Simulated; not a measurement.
# MnCs2Cl6, PBE +U: a self-consistent calculation at fixed positions

Program: an electronic-structure code (development build), plane waves with its own PAW datasets. The cell is a known structure type with other elements put in, at an estimated volume. It was generated, and needn't be a real material.

## Input

Lengths are in Å, energies in eV and positions fractional. Keys for the starting density, mixing and convergence are left out.

```yaml
crystal:
  lattice:
    - [0.0, 5.29000237, 5.29000237]
    - [5.29000237, 0.0, 5.29000237]
    - [5.29000237, 5.29000237, 0.0]
  atoms:
    - { symbol: Mn, position: [0.0, 0.0, 0.0], spin: 3.0 }
    - { symbol: Cs, position: [0.25, 0.25, 0.25] }
    - { symbol: Cs, position: [0.75, 0.75, 0.75] }
    - { symbol: Cl, position: [0.786861651, 0.213138349, 0.213138349] }
    - { symbol: Cl, position: [0.213138349, 0.786861651, 0.786861651] }
    - { symbol: Cl, position: [0.213138349, 0.786861651, 0.213138349] }
    - { symbol: Cl, position: [0.786861651, 0.213138349, 0.786861651] }
    - { symbol: Cl, position: [0.213138349, 0.213138349, 0.786861651] }
    - { symbol: Cl, position: [0.786861651, 0.786861651, 0.213138349] }
kpoints:
  mp_grid: { grid: [3, 3, 3], shift: [0.0, 0.0, 0.0] }
magnetization:
  spin_polarized: true
scf:
  occupations: { method: fermi_dirac }
hamiltonian:
  pseudopotentials: { kind: paw }
  xc: pbe
  hubbard:
    projectors: all-electron-ortho-atomic
    sites: [{ species: Mn, l: d, u_eff: 3.35 }]
basis:
  ecutwfc: 420
```

## Result

- Free energy: -21728.4662 eV per cell, -2414.2740 eV per atom (its zero depends on the PAW datasets)
- Energy extrapolated to zero smearing: -21728.4653 eV per cell
- Valence electrons: 75
- k-points at the start of the run: 4
- Spin: collinear
- Total spin moment of the cell: about 3.0 μB

Electrons near each atom are the smooth valence density's integral over a sphere (radii in Å: Mn 1.40, Cs 1.40, Cl 1.28). The spheres may overlap, only waves up to 11 Å⁻¹ are summed, and the values aren't ionic charges. The spin moments are the program's own, from other spheres that don't overlap.

| Atom | Electrons | Spin moment, μB |
|---|---|---|
| Mn 1 | 14.80 | 3.06 |
| Cs 2 | 6.67 | 0.00 |
| Cs 3 | 6.67 | 0.00 |
| Cl 4 | 6.23 | -0.05 |
| Cl 5 | 6.23 | -0.05 |
| Cl 6 | 6.23 | -0.05 |
| Cl 7 | 6.23 | -0.05 |
| Cl 8 | 6.23 | -0.05 |
| Cl 9 | 6.23 | -0.05 |

Eigenvalues of the Hubbard occupation matrices (spin up; spin down):

- Mn 1 3d: 0.64 0.64 1.00 1.00 1.00; 0.10 0.10 0.10 0.34 0.34

Long-wave Fourier components of the smooth valence density, as its integral over the cell times exp(-iG·r), in electrons:

| h k l | d, Å | Re | Im |
|---|---|---|---|
| 0 0 1 | 6.108 | 21.6 | 0.00 |
| 0 1 0 | 6.108 | 21.6 | 0.00 |
| 1 0 0 | 6.108 | 21.6 | 0.00 |
| 1 1 1 | 6.108 | 21.6 | 0.00 |
| 0 1 1 | 5.290 | 13.3 | 0.00 |
| 1 0 1 | 5.290 | 13.3 | 0.00 |
| 1 1 0 | 5.290 | 13.3 | 0.00 |
| 0 1 -1 | 3.741 | 12.8 | 0.00 |
| 1 0 -1 | 3.741 | 12.8 | 0.00 |
| 1 1 2 | 3.741 | 12.8 | 0.00 |
| 1 2 1 | 3.741 | 12.8 | 0.00 |
| 1 -1 0 | 3.741 | 12.8 | 0.00 |
| 2 1 1 | 3.741 | 12.8 | 0.00 |
| 1 1 -1 | 3.190 | 9.09 | 0.00 |

This state isn't known to be the ground state.
